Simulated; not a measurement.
# SmGaPd3, r2SCAN0: a self-consistent calculation at fixed positions

Program: an electronic-structure code (development build), plane waves with its own PAW datasets. The cell is a known structure type with other elements put in, at an estimated volume. It was generated, and needn't be a real material.

## Input

Lengths are in Å, energies in eV and positions fractional. Keys for the starting density, mixing and convergence are left out.

```yaml
crystal:
  lattice:
    - [4.347594, 0.0, 0.0]
    - [0.0, 4.347594, 0.0]
    - [0.0, 0.0, 4.347594]
  atoms:
    - { symbol: Sm, position: [0.0, 0.0, 0.0] }
    - { symbol: Ga, position: [0.5, 0.5, 0.5] }
    - { symbol: Pd, position: [0.0, 0.5, 0.5] }
    - { symbol: Pd, position: [0.5, 0.0, 0.5] }
    - { symbol: Pd, position: [0.5, 0.5, 0.0] }
kpoints:
  mp_grid: { grid: [3, 3, 3], shift: [0, 0, 0] }
magnetization:
  spin_polarized: false
scf:
  occupations: { method: fermi_dirac }
hamiltonian:
  pseudopotentials: { kind: paw }
  xc: r2scan0
basis:
  ecutwfc: 500
```

## Result

The hybrid ran on the mesh above. Its free energy and density were then corrected to a 4×4×4 mesh, by adding the change that an r2SCAN run showed between the two meshes.

- Free energy: -32993.7389 eV per cell, -6598.7478 eV per atom (its zero depends on the PAW datasets)
- Valence electrons: 83
- Spin: not polarised

Electrons near each atom are the smooth valence density's integral over a sphere (radii in Å: Sm 1.40, Ga 1.40, Pd 1.40). The spheres may overlap, only waves up to 11 Å⁻¹ are summed, and the values aren't ionic charges.

| Atom | Electrons |
|---|---|
| Sm 1 | 13.84 |
| Ga 2 | 14.07 |
| Pd 3 | 17.82 |
| Pd 4 | 17.82 |
| Pd 5 | 17.82 |

Long-wave Fourier components of the smooth valence density, as its integral over the cell times exp(-iG·r), in electrons:

| h k l | d, Å | Re | Im |
|---|---|---|---|
| 0 0 1 | 4.348 | -13.7 | 0.00 |
| 0 1 0 | 4.348 | -13.7 | 0.00 |
| 1 0 0 | 4.348 | -13.7 | 0.00 |
| 0 1 1 | 3.074 | 6.23 | 0.00 |
| 0 1 -1 | 3.074 | 6.23 | 0.00 |
| 1 0 1 | 3.074 | 6.23 | 0.00 |
| 1 0 -1 | 3.074 | 6.23 | 0.00 |
| 1 1 0 | 3.074 | 6.23 | 0.00 |
| 1 -1 0 | 3.074 | 6.23 | 0.00 |
| 1 1 1 | 2.510 | 28.9 | 0.00 |
| 1 1 -1 | 2.510 | 28.9 | 0.00 |
| 1 -1 1 | 2.510 | 28.9 | 0.00 |
| 1 -1 -1 | 2.510 | 28.9 | 0.00 |
| 0 0 2 | 2.174 | 38.4 | 0.00 |

This state isn't known to be the ground state.
